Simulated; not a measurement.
# O3Au2Bi2, r2SCAN: a self-consistent calculation at fixed positions

Program: an electronic-structure code (development build), plane waves with its own PAW datasets. The cell is a crystal's, with a point defect. It was generated, and needn't be a real material.

## Input

Lengths are in Å, energies in eV and positions fractional. Keys for the starting density, mixing and convergence are left out.

```yaml
crystal:
  lattice:
    - [3.236098, -0.009531, -0.022194]
    - [-1.626303, 2.8428, 0.04637]
    - [-0.095042, 0.174415, 14.006451]
  atoms:
    - { symbol: O, position: [0.339403, 0.657845, 0.068061] }
    - { symbol: O, position: [0.68427, 0.3644, 0.567149] }
    - { symbol: O, position: [0.361296, 0.676805, 0.428932] }
    - { symbol: Au, position: [0.305704, 0.717906, 0.247161] }
    - { symbol: Au, position: [0.684695, 0.285789, 0.743789] }
    - { symbol: Bi, position: [0.930798, 0.974958, 0.009611] }
    - { symbol: Bi, position: [0.026359, 0.039965, 0.488183] }
kpoints:
  mp_grid: { grid: [6, 6, 2], shift: [0.0, 0.5, 0.0] }
magnetization:
  spin_polarized: false
scf:
  occupations: { method: methfessel_paxton, width: 0.0885 }
  lower_state_search: "off"
hamiltonian:
  pseudopotentials: { kind: paw }
  xc: r2scan
basis:
  ecutwfc: 500
```

## Result

- Free energy: -52844.5848 eV per cell, -7549.2264 eV per atom (its zero depends on the PAW datasets)
- Energy extrapolated to zero smearing: -52844.5842 eV per cell
- Valence electrons: 86
- k-points at the start of the run: 36
- Spin: not polarised

Electrons near each atom are the smooth valence density's integral over a sphere (radii in Å: O 0.95, Au 1.40, Bi 1.40). The spheres may overlap, only waves up to 11 Å⁻¹ are summed, and the values aren't ionic charges.

| Atom | Electrons |
|---|---|
| O 1 | 5.91 |
| O 2 | 5.74 |
| O 3 | 5.89 |
| Au 4 | 17.63 |
| Au 5 | 17.56 |
| Bi 6 | 13.29 |
| Bi 7 | 13.31 |

Long-wave Fourier components of the smooth valence density, as its integral over the cell times exp(-iG·r), in electrons:

| h k l | d, Å | Re | Im |
|---|---|---|---|
| 0 0 1 | 14.002 | -5.74 | -4.52 |
| 0 0 2 | 7.001 | 2.07 | -5.68 |
| 0 0 3 | 4.667 | -0.32 | -9.36 |
| 0 0 4 | 3.501 | 41.6 | -1.33 |
| 0 1 0 | 2.837 | 2.54 | 3.64 |
| 1 -1 0 | 2.818 | -9.38 | 5.79 |
| 1 0 0 | 2.804 | -1.18 | -1.44 |
| 0 0 5 | 2.800 | 1.61 | -8.25 |
| 0 1 1 | 2.794 | 28.3 | 5.66 |
| 1 -1 -1 | 2.775 | -15.7 | 4.84 |
| 0 1 -1 | 2.768 | -23.3 | 6.67 |
| 1 0 1 | 2.750 | -23.0 | -0.37 |
| 1 -1 1 | 2.750 | 18.6 | 5.48 |
| 1 0 -1 | 2.749 | 26.0 | -0.25 |

This state isn't known to be the ground state.
